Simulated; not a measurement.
# Pt4Na2, PBE with spin-orbit coupling: a self-consistent calculation at fixed positions

Program: an electronic-structure code (development build), plane waves with its own PAW datasets. The cell matches entry 2020042 of the Crystallography Open Database, at 1.001 times its volume per atom.

## Input

Lengths are in Å, energies in eV and positions fractional. Keys for the starting density, mixing and convergence are left out.

```yaml
crystal:
  lattice:
    - [0.0, 3.74189, 3.74189]
    - [3.74189, 0.0, 3.74189]
    - [3.74189, 3.74189, 0.0]
  atoms:
    - { symbol: Pt, position: [0.5, 0.5, 0.5] }
    - { symbol: Pt, position: [0.0, 0.5, 0.5] }
    - { symbol: Pt, position: [0.5, 0.5, 0.0] }
    - { symbol: Pt, position: [0.5, 0.0, 0.5] }
    - { symbol: Na, position: [0.125, 0.125, 0.125] }
    - { symbol: Na, position: [0.875, 0.875, 0.875] }
kpoints:
  mp_grid: { grid: [4, 4, 4], shift: [0.0, 0.0, 0.0] }
magnetization:
  noncollinear: true
  spin_orbit: true
scf:
  occupations: { method: fermi_dirac }
hamiltonian:
  pseudopotentials: { kind: paw_fr }
  xc: pbe
basis:
  ecutwfc: 420
```

## Result

- Free energy: -53205.2422 eV per cell, -8867.5404 eV per atom (its zero depends on the PAW datasets)
- Energy extrapolated to zero smearing: -53205.1747 eV per cell
- Valence electrons: 90
- k-points at the start of the run: 8
- Spin: spinor wavefunctions, with every site's spin moment under 0.01 μB

Electrons near each atom are the smooth valence density's integral over a sphere (radii in Å: Pt 1.40, Na 1.40). The spheres may overlap, only waves up to 11 Å⁻¹ are summed, and the values aren't ionic charges.

| Atom | Electrons |
|---|---|
| Pt 1 | 17.09 |
| Pt 2 | 17.09 |
| Pt 3 | 17.09 |
| Pt 4 | 17.09 |
| Na 5 | 8.40 |
| Na 6 | 8.40 |

Long-wave Fourier components of the smooth valence density, as its integral over the cell times exp(-iG·r), in electrons:

| h k l | d, Å | Re | Im |
|---|---|---|---|
| 0 0 1 | 4.321 | -17.1 | 0.00 |
| 0 1 0 | 4.321 | -17.1 | 0.00 |
| 1 0 0 | 4.321 | -17.1 | 0.00 |
| 1 1 1 | 4.321 | 17.1 | 0.00 |
| 0 1 -1 | 2.646 | 12.4 | 0.00 |
| 1 0 -1 | 2.646 | 12.4 | 0.00 |
| 1 1 2 | 2.646 | -12.4 | 0.00 |
| 1 2 1 | 2.646 | -12.4 | 0.00 |
| 1 -1 0 | 2.646 | 12.4 | 0.00 |
| 2 1 1 | 2.646 | -12.4 | 0.00 |
| 0 1 2 | 2.256 | -23.7 | 0.00 |
| 0 2 1 | 2.256 | -23.7 | 0.00 |
| 1 0 2 | 2.256 | -23.7 | 0.00 |
| 1 1 -1 | 2.256 | 23.7 | 0.00 |

This state isn't known to be the ground state.
